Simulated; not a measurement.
# Ga6, a composed functional: a self-consistent calculation at fixed positions

Program: an electronic-structure code (development build), plane waves with its own PAW datasets. The cell is a known structure type with other elements put in, then strained and with its atoms displaced. It was generated, and needn't be a real material.

## Input

Lengths are in Å, energies in eV and positions fractional. Keys for the starting density, mixing and convergence are left out.

```yaml
crystal:
  lattice:
    - [4.444641, 0.071856, -0.013084]
    - [-2.160091, 3.742128, 0.095155]
    - [-0.021034, 0.164497, 7.006276]
  atoms:
    - { symbol: Ga, position: [0.007748, 0.991942, 0.252758] }
    - { symbol: Ga, position: [0.008422, 0.013, 0.74717] }
    - { symbol: Ga, position: [0.33415, 0.657122, 0.451995] }
    - { symbol: Ga, position: [0.668156, 0.34093, 0.94076] }
    - { symbol: Ga, position: [0.345099, 0.656252, 0.056866] }
    - { symbol: Ga, position: [0.654047, 0.334226, 0.555599] }
kpoints:
  mp_grid: { grid: [3, 3, 2], shift: [0, 0, 0] }
magnetization:
  spin_polarized: false
scf:
  occupations: { method: fermi_dirac }
hamiltonian:
  pseudopotentials: { kind: paw }
  xc: { preset: r2scan0, exx: 0.381 }
basis:
  ecutwfc: 500
```

## Result

The hybrid ran on the mesh above. Its free energy and density were then corrected to a 5×5×3 mesh, by adding the change that an r2SCAN run showed between the two meshes.

- Free energy: -22730.2132 eV per cell, -3788.3689 eV per atom (its zero depends on the PAW datasets)
- Valence electrons: 78
- k-points at the start of the run: 10
- Spin: not polarised

Electrons near each atom are the smooth valence density's integral over a sphere (radii in Å: Ga 1.40). The spheres may overlap, only waves up to 11 Å⁻¹ are summed, and the values aren't ionic charges.

| Atom | Electrons |
|---|---|
| Ga 1 | 11.69 |
| Ga 2 | 11.70 |
| Ga 3 | 11.99 |
| Ga 4 | 11.96 |
| Ga 5 | 11.94 |
| Ga 6 | 12.00 |

Long-wave Fourier components of the smooth valence density, as its integral over the cell times exp(-iG·r), in electrons:

| h k l | d, Å | Re | Im |
|---|---|---|---|
| 0 0 1 | 7.000 | -0.73 | 0.71 |
| 1 0 0 | 3.885 | -1.41 | -0.99 |
| 1 -1 0 | 3.775 | 2.81 | -0.38 |
| 0 1 0 | 3.773 | -1.71 | -0.72 |
| 0 0 2 | 3.500 | 10.7 | -0.54 |
| 1 0 1 | 3.423 | -11.1 | 0.61 |
| 0 1 1 | 3.389 | 11.7 | -0.03 |
| 1 0 -1 | 3.371 | 10.9 | 1.10 |
| 1 -1 -1 | 3.364 | -10.5 | 0.84 |
| 1 -1 1 | 3.282 | 10.4 | -0.07 |
| 0 1 -1 | 3.258 | -12.6 | 0.23 |
| 0 1 2 | 2.629 | -30.0 | 0.64 |
| 1 0 2 | 2.624 | -31.4 | 1.25 |
| 1 -1 -2 | 2.605 | -28.6 | 1.80 |

This state isn't known to be the ground state.
